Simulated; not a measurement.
# ErN, PBE: a self-consistent calculation at fixed positions

Program: an electronic-structure code (development build), plane waves with its own PAW datasets. The cell is a known structure type with other elements put in, then strained and with its atoms displaced. It was generated, and needn't be a real material.

## Input

Lengths are in Å, energies in eV and positions fractional. Keys for the starting density, mixing and convergence are left out.

```yaml
crystal:
  lattice:
    - [-0.002631, 2.422671, 2.420479]
    - [2.433842, -0.015354, 2.433202]
    - [2.421073, 2.422625, -0.002585]
  atoms:
    - { symbol: Er, position: [0.955496, 0.983345, 0.063816] }
    - { symbol: "N", position: [0.53498, 0.497492, 0.406734] }
kpoints:
  mp_grid: { grid: [6, 6, 6], shift: [0.5, 0.0, 0.5] }
magnetization:
  spin_polarized: false
scf:
  occupations: { method: fermi_dirac }
  lower_state_search: "off"
hamiltonian:
  pseudopotentials: { kind: paw }
  xc: pbe
basis:
  ecutwfc: 420
```

## Result

- Free energy: -12472.3052 eV per cell, -6236.1526 eV per atom (its zero depends on the PAW datasets)
- Energy extrapolated to zero smearing: -12472.0793 eV per cell
- Valence electrons: 27
- k-points at the start of the run: 108
- Spin: not polarised

Electrons near each atom are the smooth valence density's integral over a sphere (radii in Å: Er 1.40, N 1.02). The spheres may overlap, only waves up to 11 Å⁻¹ are summed, and the values aren't ionic charges.

| Atom | Electrons |
|---|---|
| Er 1 | 20.31 |
| N 2 | 4.86 |

Long-wave Fourier components of the smooth valence density, as its integral over the cell times exp(-iG·r), in electrons:

| h k l | d, Å | Re | Im |
|---|---|---|---|
| 0 1 0 | 2.821 | 10.5 | 1.40 |
| 1 0 0 | 2.801 | 10.1 | 4.55 |
| 0 0 1 | 2.801 | 10.0 | -7.26 |
| 1 1 1 | 2.797 | 10.8 | -1.46 |
| 1 0 1 | 2.430 | 14.9 | -0.47 |
| 0 1 1 | 2.429 | 14.2 | -1.97 |
| 1 1 0 | 2.428 | 14.2 | 4.04 |
| 1 -1 0 | 1.723 | 9.63 | 1.10 |
| 0 1 -1 | 1.723 | 8.54 | 3.23 |
| 1 2 1 | 1.721 | 9.62 | 1.30 |
| 1 0 -1 | 1.714 | 7.43 | 4.13 |
| 1 1 2 | 1.712 | 8.37 | -2.13 |
| 2 1 1 | 1.712 | 9.40 | 2.38 |
| 1 -1 1 | 1.471 | 5.35 | -1.76 |

This state isn't known to be the ground state.
